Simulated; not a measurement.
# O8W2K4, r2SCAN: a self-consistent calculation at fixed positions

Program: an electronic-structure code (development build), plane waves with its own PAW datasets. The cell matches entry 2107025 of the Crystallography Open Database, at 1.006 times its volume per atom.

## Input

Lengths are in Å, energies in eV and positions fractional. Keys for the starting density, mixing and convergence are left out.

```yaml
crystal:
  lattice:
    - [6.20667811, 3.05825423, 0.0]
    - [6.20667811, -3.05825423, 0.0]
    - [3.31557839, 0.0, -6.81001331]
  atoms:
    - { symbol: O, position: [0.336, 0.336, 0.623] }
    - { symbol: O, position: [0.664, 0.664, 0.377] }
    - { symbol: W, position: [0.1755, 0.1755, 0.7725] }
    - { symbol: W, position: [0.8245, 0.8245, 0.2275] }
    - { symbol: O, position: [0.084, 0.084, 0.649] }
    - { symbol: O, position: [0.916, 0.916, 0.351] }
    - { symbol: O, position: [0.38, 0.902, 0.926] }
    - { symbol: O, position: [0.098, 0.62, 0.074] }
    - { symbol: O, position: [0.62, 0.098, 0.074] }
    - { symbol: O, position: [0.902, 0.38, 0.926] }
    - { symbol: K, position: [0.846, 0.846, 0.741] }
    - { symbol: K, position: [0.154, 0.154, 0.259] }
    - { symbol: K, position: [0.51, 0.51, 0.765] }
    - { symbol: K, position: [0.49, 0.49, 0.235] }
kpoints:
  mp_grid: { grid: [4, 4, 3], shift: [0.0, 0.0, 0.0] }
magnetization:
  spin_polarized: false
scf:
  occupations: { method: cold, width: 0.0295 }
  lower_state_search: "off"
hamiltonian:
  pseudopotentials: { kind: paw }
  xc: r2scan
basis:
  ecutwfc: 500
```

## Result

- Free energy: -31525.4282 eV per cell, -2251.8163 eV per atom (its zero depends on the PAW datasets)
- Energy extrapolated to zero smearing: -31525.4282 eV per cell
- Valence electrons: 112
- k-points at the start of the run: 17
- Spin: not polarised

Electrons near each atom are the smooth valence density's integral over a sphere (radii in Å: O 0.95, W 1.40, K 1.40). The spheres may overlap, only waves up to 11 Å⁻¹ are summed, and the values aren't ionic charges.

| Atom | Electrons |
|---|---|
| O 1 | 5.74 |
| O 2 | 5.74 |
| W 3 | 14.00 |
| W 4 | 14.00 |
| O 5 | 5.79 |
| O 6 | 5.79 |
| O 7 | 5.75 |
| O 8 | 5.75 |
| O 9 | 5.75 |
| O 10 | 5.75 |
| K 11 | 7.84 |
| K 12 | 7.84 |
| K 13 | 7.84 |
| K 14 | 7.84 |

Long-wave Fourier components of the smooth valence density, as its integral over the cell times exp(-iG·r), in electrons:

| h k l | d, Å | Re | Im |
|---|---|---|---|
| 0 0 1 | 6.810 | 9.56 | 0.00 |
| 1 1 1 | 5.713 | 13.0 | 0.00 |
| 1 1 0 | 5.580 | -8.02 | 0.00 |
| 0 1 0 | 5.364 | 8.46 | 0.00 |
| 1 0 0 | 5.364 | 8.46 | 0.00 |
| 0 1 1 | 4.724 | 16.3 | 0.00 |
| 1 0 1 | 4.724 | 16.3 | 0.00 |
| 0 1 -1 | 3.839 | -16.9 | 0.00 |
| 1 0 -1 | 3.839 | -16.9 | 0.00 |
| 1 1 2 | 3.719 | 20.5 | 0.00 |
| 1 1 -1 | 3.611 | -17.0 | 0.00 |
| 1 2 1 | 3.410 | -9.59 | 0.00 |
| 2 1 1 | 3.410 | -9.59 | 0.00 |
| 0 0 2 | 3.405 | -28.6 | 0.00 |

This state isn't known to be the ground state.
